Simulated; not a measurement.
# Au3Gd3In3, PBE: a self-consistent calculation at fixed positions

Program: an electronic-structure code (development build), plane waves with its own PAW datasets. The cell is strained, with displaced atoms. It was generated, and needn't be a real material.

## Input

Lengths are in Å, energies in eV and positions fractional. Keys for the starting density, mixing and convergence are left out.

```yaml
crystal:
  lattice:
    - [7.976469, -0.068195, -0.022513]
    - [-4.047293, 6.405163, -0.001765]
    - [-0.011636, -0.007772, 3.96701]
  atoms:
    - { symbol: Au, position: [0.009357, 0.004186, 0.425421] }
    - { symbol: Au, position: [0.322142, 0.683101, 0.041429] }
    - { symbol: Au, position: [0.658082, 0.322384, 0.020639] }
    - { symbol: Gd, position: [0.59295, 0.000102, 0.539509], spin: 7.0 }
    - { symbol: Gd, position: [0.404094, 0.390938, 0.522834], spin: 7.0 }
    - { symbol: Gd, position: [0.976611, 0.560735, 0.507293], spin: 7.0 }
    - { symbol: In, position: [0.240018, 0.986953, 0.055682] }
    - { symbol: In, position: [0.76905, 0.755131, 0.000524] }
    - { symbol: In, position: [0.007926, 0.26584, 0.002707] }
kpoints:
  mp_grid: { grid: [3, 3, 5], shift: [0.0, 0.5, 0.5] }
magnetization:
  spin_polarized: true
scf:
  occupations: { method: fermi_dirac }
hamiltonian:
  pseudopotentials: { kind: paw }
  xc: pbe
basis:
  ecutwfc: 420
```

## Result

- Free energy: -84243.0043 eV per cell, -9360.3338 eV per atom (its zero depends on the PAW datasets)
- Energy extrapolated to zero smearing: -84242.9034 eV per cell
- Valence electrons: 150
- k-points at the start of the run: 23
- Spin: collinear
- Total spin moment of the cell: about 21.5 μB

Electrons near each atom are the smooth valence density's integral over a sphere (radii in Å: Au 1.40, Gd 1.40, In 1.40). The spheres may overlap, only waves up to 11 Å⁻¹ are summed, and the values aren't ionic charges. The spin moments are the program's own, from other spheres that don't overlap.

| Atom | Electrons | Spin moment, μB |
|---|---|---|
| Au 1 | 18.21 | 0.01 |
| Au 2 | 17.96 | 0.01 |
| Au 3 | 18.01 | 0.02 |
| Gd 4 | 15.74 | 6.94 |
| Gd 5 | 15.71 | 6.95 |
| Gd 6 | 15.78 | 6.94 |
| In 7 | 11.75 | 0.00 |
| In 8 | 11.65 | 0.00 |
| In 9 | 11.66 | 0.00 |

Long-wave Fourier components of the smooth valence density, as its integral over the cell times exp(-iG·r), in electrons:

| h k l | d, Å | Re | Im |
|---|---|---|---|
| 1 -1 0 | 6.815 | -3.14 | -3.71 |
| 1 0 0 | 6.707 | 3.22 | -0.62 |
| 0 1 0 | 6.370 | 2.15 | -3.27 |
| 2 -1 0 | 3.988 | 19.0 | -5.30 |
| 0 0 1 | 3.967 | 4.92 | -9.83 |
| 1 -2 0 | 3.777 | 19.2 | 8.34 |
| 1 1 0 | 3.721 | 13.5 | 5.03 |
| 1 -1 -1 | 3.433 | -7.62 | 3.36 |
| 1 0 -1 | 3.425 | -1.39 | 5.89 |
| 1 -1 1 | 3.424 | -13.6 | -4.69 |
| 2 -2 0 | 3.408 | 17.5 | -6.64 |
| 1 0 1 | 3.404 | -12.4 | -8.13 |
| 0 1 -1 | 3.374 | -9.01 | 9.35 |
| 0 1 1 | 3.361 | -4.30 | -1.73 |

This state isn't known to be the ground state.
